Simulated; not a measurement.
# Cu2O6C2H4, r2SCAN: a self-consistent calculation at fixed positions

Program: an electronic-structure code (development build), plane waves with its own PAW datasets. The cell is a slab in vacuum. It was generated, and needn't be a real material.

## Input

Lengths are in Å, energies in eV and positions fractional. Keys for the starting density, mixing and convergence are left out.

```yaml
crystal:
  lattice:
    - [3.201107, 0.0, 0.0]
    - [0.163199, 5.69002, 0.0]
    - [0.0, 0.0, 22.94400144]
  atoms:
    - { symbol: Cu, position: [0.172139, 0.505076, 0.52322261] }
    - { symbol: Cu, position: [0.182753, 0.01086, 0.52430157] }
    - { symbol: O, position: [0.821298, 0.764316, 0.5044627] }
    - { symbol: O, position: [0.540503, 0.261821, 0.54155428] }
    - { symbol: O, position: [0.259822, 0.439563, 0.44034717] }
    - { symbol: O, position: [0.103441, 0.95726, 0.60669548] }
    - { symbol: O, position: [0.097183, 0.57389, 0.60543869] }
    - { symbol: O, position: [0.250712, 0.061383, 0.44114374] }
    - { symbol: C, position: [0.278982, 0.256206, 0.41950926] }
    - { symbol: C, position: [0.065655, 0.770682, 0.6295328] }
    - { symbol: H, position: [0.347559, 0.255414, 0.37058109] }
    - { symbol: H, position: [0.554304, 0.750548, 0.3704672] }
    - { symbol: H, position: [0.830748, 0.759273, 0.46797454] }
    - { symbol: H, position: [0.534077, 0.271678, 0.57986068] }
kpoints:
  mp_grid: { grid: [6, 3, 1], shift: [0.0, 0.0, 0.0] }
magnetization:
  spin_polarized: false
scf:
  occupations: { method: methfessel_paxton, width: 0.0702 }
  lower_state_search: "off"
hamiltonian:
  pseudopotentials: { kind: paw }
  xc: r2scan
efield:
  axis: 3
  dipole_correction: true
basis:
  ecutwfc: 500
```

## Result

- Free energy: -17230.8595 eV per cell, -1230.7757 eV per atom (its zero depends on the PAW datasets)
- Energy extrapolated to zero smearing: -17230.8582 eV per cell
- Valence electrons: 86
- k-points at the start of the run: 10
- Spin: not polarised

Electrons near each atom are the smooth valence density's integral over a sphere (radii in Å: Cu 1.40, O 0.95, C 1.06, H 0.66). The spheres may overlap, only waves up to 11 Å⁻¹ are summed, and the values aren't ionic charges.

| Atom | Electrons |
|---|---|
| Cu 1 | 19.37 |
| Cu 2 | 19.25 |
| O 3 | 6.03 |
| O 4 | 6.00 |
| O 5 | 6.18 |
| O 6 | 6.06 |
| O 7 | 5.96 |
| O 8 | 6.06 |
| C 9 | 6.24 |
| C 10 | 5.54 |
| H 11 | 0.82 |
| H 12 | 0.43 |
| H 13 | 1.47 |
| H 14 | 1.32 |

Long-wave Fourier components of the smooth valence density, as its integral over the cell times exp(-iG·r), in electrons:

| h k l | d, Å | Re | Im |
|---|---|---|---|
| 0 0 1 | 22.944 | -78.9 | 10.1 |
| 0 0 2 | 11.472 | 60.9 | -16.7 |
| 0 0 3 | 7.648 | -39.4 | 18.1 |
| 0 0 4 | 5.736 | 21.9 | -15.9 |
| 0 1 0 | 5.690 | 0.64 | -0.76 |
| 0 1 1 | 5.523 | -6.25 | 2.28 |
| 0 1 -1 | 5.523 | 5.36 | 1.07 |
| 0 1 2 | 5.098 | 8.55 | -4.33 |
| 0 1 -2 | 5.098 | -8.56 | -2.64 |
| 0 0 5 | 4.589 | -12.4 | 13.4 |
| 0 1 3 | 4.565 | -6.62 | 4.75 |
| 0 1 -3 | 4.565 | 7.42 | 3.57 |
| 0 1 4 | 4.040 | 1.82 | -2.22 |
| 0 1 -4 | 4.040 | -2.79 | -2.15 |

This state isn't known to be the ground state.
